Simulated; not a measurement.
# F3LaNi, B3LYP: a self-consistent calculation at fixed positions

Program: an electronic-structure code (development build), plane waves with its own PAW datasets. The cell is a known structure type with other elements put in, at an estimated volume. It was generated, and needn't be a real material.

## Input

Lengths are in Å, energies in eV and positions fractional. Keys for the starting density, mixing and convergence are left out.

```yaml
crystal:
  lattice:
    - [3.996591, 0.0, 0.0]
    - [0.0, 3.996591, 0.0]
    - [0.0, 0.0, 3.996591]
  atoms:
    - { symbol: F, position: [0.5, 0.5, 0.0] }
    - { symbol: F, position: [0.0, 0.5, 0.5] }
    - { symbol: F, position: [0.5, 0.0, 0.5] }
    - { symbol: La, position: [0.0, 0.0, 0.0] }
    - { symbol: Ni, position: [0.5, 0.5, 0.5], spin: 2.0 }
kpoints:
  mp_grid: { grid: [5, 5, 5], shift: [0, 0, 0] }
magnetization:
  spin_polarized: true
scf:
  occupations: { method: fermi_dirac, width: 0.0316 }
hamiltonian:
  pseudopotentials: { kind: paw }
  xc: b3lyp
basis:
  ecutwfc: 420
```

## Result

- Free energy: -14546.2495 eV per cell, -2909.2499 eV per atom (its zero depends on the PAW datasets)
- Energy extrapolated to zero smearing: -14546.2493 eV per cell
- Valence electrons: 50
- k-points at the start of the run: 10
- Spin: collinear
- Total spin moment of the cell: about 1.4 μB

Electrons near each atom are the smooth valence density's integral over a sphere (radii in Å: F 0.96, La 1.40, Ni 1.38). The spheres may overlap, only waves up to 11 Å⁻¹ are summed, and the values aren't ionic charges. The spin moments are the program's own, from other spheres that don't overlap.

| Atom | Electrons | Spin moment, μB |
|---|---|---|
| F 1 | 6.79 | 0.02 |
| F 2 | 6.79 | 0.02 |
| F 3 | 6.79 | 0.05 |
| La 4 | 8.12 | 0.14 |
| Ni 5 | 18.08 | 0.94 |

Long-wave Fourier components of the smooth valence density, as its integral over the cell times exp(-iG·r), in electrons:

| h k l | d, Å | Re | Im |
|---|---|---|---|
| 0 0 1 | 3.997 | -15.5 | 0.00 |
| 0 1 0 | 3.997 | -15.5 | 0.00 |
| 1 0 0 | 3.997 | -15.5 | 0.00 |
| 0 1 1 | 2.826 | 11.6 | 0.00 |
| 0 1 -1 | 2.826 | 11.6 | 0.00 |
| 1 0 1 | 2.826 | 11.5 | 0.00 |
| 1 0 -1 | 2.826 | 11.5 | 0.00 |
| 1 1 0 | 2.826 | 11.6 | 0.00 |
| 1 -1 0 | 2.826 | 11.6 | 0.00 |
| 1 1 1 | 2.307 | 4.16 | 0.00 |
| 1 1 -1 | 2.307 | 4.16 | 0.00 |
| 1 -1 1 | 2.307 | 4.16 | 0.00 |
| 1 -1 -1 | 2.307 | 4.16 | 0.00 |
| 0 0 2 | 1.998 | 24.2 | 0.00 |

This state isn't known to be the ground state.
